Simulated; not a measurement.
# Pt4In2Sr4, PBE: a self-consistent calculation at fixed positions

Program: an electronic-structure code (development build), plane waves with its own PAW datasets. The cell matches entry 7222640 of the Crystallography Open Database, at 1.030 times its volume per atom.

## Input

Lengths are in Å, energies in eV and positions fractional. Keys for the starting density, mixing and convergence are left out.

```yaml
crystal:
  lattice:
    - [5.185164, 3.024847, 0.0]
    - [5.185164, -3.024847, 0.0]
    - [1.910613, 0.0, -8.165189]
  atoms:
    - { symbol: Pt, position: [0.27382, 0.99836, 0.99744] }
    - { symbol: Pt, position: [0.00164, 0.72618, 0.50256] }
    - { symbol: Pt, position: [0.72618, 0.00164, 0.00256] }
    - { symbol: Pt, position: [0.99836, 0.27382, 0.49744] }
    - { symbol: In, position: [0.1312, 0.8688, 0.75] }
    - { symbol: In, position: [0.8688, 0.1312, 0.25] }
    - { symbol: Sr, position: [0.49302, 0.21062, 0.64778] }
    - { symbol: Sr, position: [0.78938, 0.50698, 0.85222] }
    - { symbol: Sr, position: [0.50698, 0.78938, 0.35222] }
    - { symbol: Sr, position: [0.21062, 0.49302, 0.14778] }
kpoints:
  mp_grid: { grid: [4, 4, 3], shift: [0.0, 0.0, 0.0] }
magnetization:
  spin_polarized: false
scf:
  occupations: { method: fermi_dirac }
  lower_state_search: "off"
hamiltonian:
  pseudopotentials: { kind: paw }
  xc: pbe
basis:
  ecutwfc: 420
```

## Result

- Free energy: -75472.8291 eV per cell, -7547.2829 eV per atom (its zero depends on the PAW datasets)
- Energy extrapolated to zero smearing: -75472.7561 eV per cell
- Valence electrons: 138
- k-points at the start of the run: 17
- Spin: not polarised

Electrons near each atom are the smooth valence density's integral over a sphere (radii in Å: Pt 1.40, In 1.40, Sr 1.40). The spheres may overlap, only waves up to 11 Å⁻¹ are summed, and the values aren't ionic charges.

| Atom | Electrons |
|---|---|
| Pt 1 | 16.94 |
| Pt 2 | 16.94 |
| Pt 3 | 16.94 |
| Pt 4 | 16.94 |
| In 5 | 11.58 |
| In 6 | 11.58 |
| Sr 7 | 8.06 |
| Sr 8 | 8.06 |
| Sr 9 | 8.06 |
| Sr 10 | 8.06 |

Long-wave Fourier components of the smooth valence density, as its integral over the cell times exp(-iG·r), in electrons:

| h k l | d, Å | Re | Im |
|---|---|---|---|
| 0 1 0 | 5.190 | 29.2 | 0.00 |
| 1 0 0 | 5.190 | 29.2 | 0.00 |
| 1 1 0 | 5.049 | 4.27 | 0.00 |
| 0 1 1 | 4.632 | 18.0 | 0.00 |
| 1 0 1 | 4.632 | -18.0 | 0.00 |
| 0 1 -1 | 4.165 | 27.4 | 0.00 |
| 1 0 -1 | 4.165 | -27.4 | 0.00 |
| 0 0 2 | 4.083 | 28.5 | 0.00 |
| 1 1 2 | 3.601 | -0.40 | 0.00 |
| 0 1 2 | 3.409 | 1.89 | 0.00 |
| 1 0 2 | 3.409 | 1.89 | 0.00 |
| 0 1 -2 | 3.040 | 18.8 | 0.00 |
| 1 0 -2 | 3.040 | 18.8 | 0.00 |
| 1 -1 0 | 3.025 | -12.0 | 0.00 |

This state isn't known to be the ground state.
